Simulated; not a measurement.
# Mg2Cu2O6, r2SCAN: a self-consistent calculation at fixed positions

Program: an electronic-structure code (development build), plane waves with its own PAW datasets. The cell is a known structure type with other elements put in, at an estimated volume. It was generated, and needn't be a real material.

## Input

Lengths are in Å, energies in eV and positions fractional. Keys for the starting density, mixing and convergence are left out.

```yaml
crystal:
  lattice:
    - [2.51997095, 4.3647145, 0.0]
    - [-2.51997095, 4.3647145, 0.0]
    - [-2.51997095, 1.45490181, 4.61978326]
  atoms:
    - { symbol: Mg, position: [0.35563, 0.28874, 0.06689] }
    - { symbol: Mg, position: [0.64437, 0.71126, 0.93311] }
    - { symbol: Cu, position: [0.14496, 0.71008, 0.43488] }
    - { symbol: Cu, position: [0.85504, 0.28992, 0.56512] }
    - { symbol: O, position: [0.56231, 0.21308, 0.73923] }
    - { symbol: O, position: [0.22461, 0.82308, 0.73923] }
    - { symbol: O, position: [0.95231, 0.48538, 0.73923] }
    - { symbol: O, position: [0.43769, 0.78692, 0.26077] }
    - { symbol: O, position: [0.77539, 0.17692, 0.26077] }
    - { symbol: O, position: [0.04769, 0.51462, 0.26077] }
kpoints:
  mp_grid: { grid: [4, 5, 4], shift: [0.0, 0.5, 0.5] }
magnetization:
  spin_polarized: false
scf:
  occupations: { method: gaussian, width: 0.0148 }
  lower_state_search: "off"
hamiltonian:
  pseudopotentials: { kind: paw }
  xc: r2scan
basis:
  ecutwfc: 500
```

## Result

- Free energy: -20523.3273 eV per cell, -2052.3327 eV per atom (its zero depends on the PAW datasets)
- Energy extrapolated to zero smearing: -20523.3266 eV per cell
- Valence electrons: 94
- k-points at the start of the run: 40
- Spin: not polarised

Electrons near each atom are the smooth valence density's integral over a sphere (radii in Å: Mg 1.40, Cu 1.40, O 0.95). The spheres may overlap, only waves up to 11 Å⁻¹ are summed, and the values aren't ionic charges.

| Atom | Electrons |
|---|---|
| Mg 1 | 9.57 |
| Mg 2 | 9.57 |
| Cu 3 | 19.46 |
| Cu 4 | 19.46 |
| O 5 | 5.64 |
| O 6 | 5.64 |
| O 7 | 5.64 |
| O 8 | 5.64 |
| O 9 | 5.64 |
| O 10 | 5.64 |

Long-wave Fourier components of the smooth valence density, as its integral over the cell times exp(-iG·r), in electrons:

| h k l | d, Å | Re | Im |
|---|---|---|---|
| 0 0 1 | 4.620 | -17.4 | 0.00 |
| 0 1 1 | 4.163 | 11.8 | 0.00 |
| 1 1 0 | 4.163 | 11.8 | 0.00 |
| 1 0 0 | 4.163 | 11.8 | 0.00 |
| 0 1 0 | 3.693 | -14.6 | 0.00 |
| 1 1 1 | 3.693 | -14.6 | 0.00 |
| 1 0 -1 | 3.693 | -14.6 | 0.00 |
| 0 1 2 | 2.714 | -33.4 | 0.00 |
| 1 0 1 | 2.714 | -33.4 | 0.00 |
| 1 1 -1 | 2.714 | -33.4 | 0.00 |
| 1 2 1 | 2.520 | 28.2 | 0.00 |
| 1 -1 -1 | 2.520 | 28.2 | 0.00 |
| 2 1 0 | 2.520 | 28.2 | 0.00 |
| 1 0 -2 | 2.340 | -2.85 | 0.00 |

This state isn't known to be the ground state.
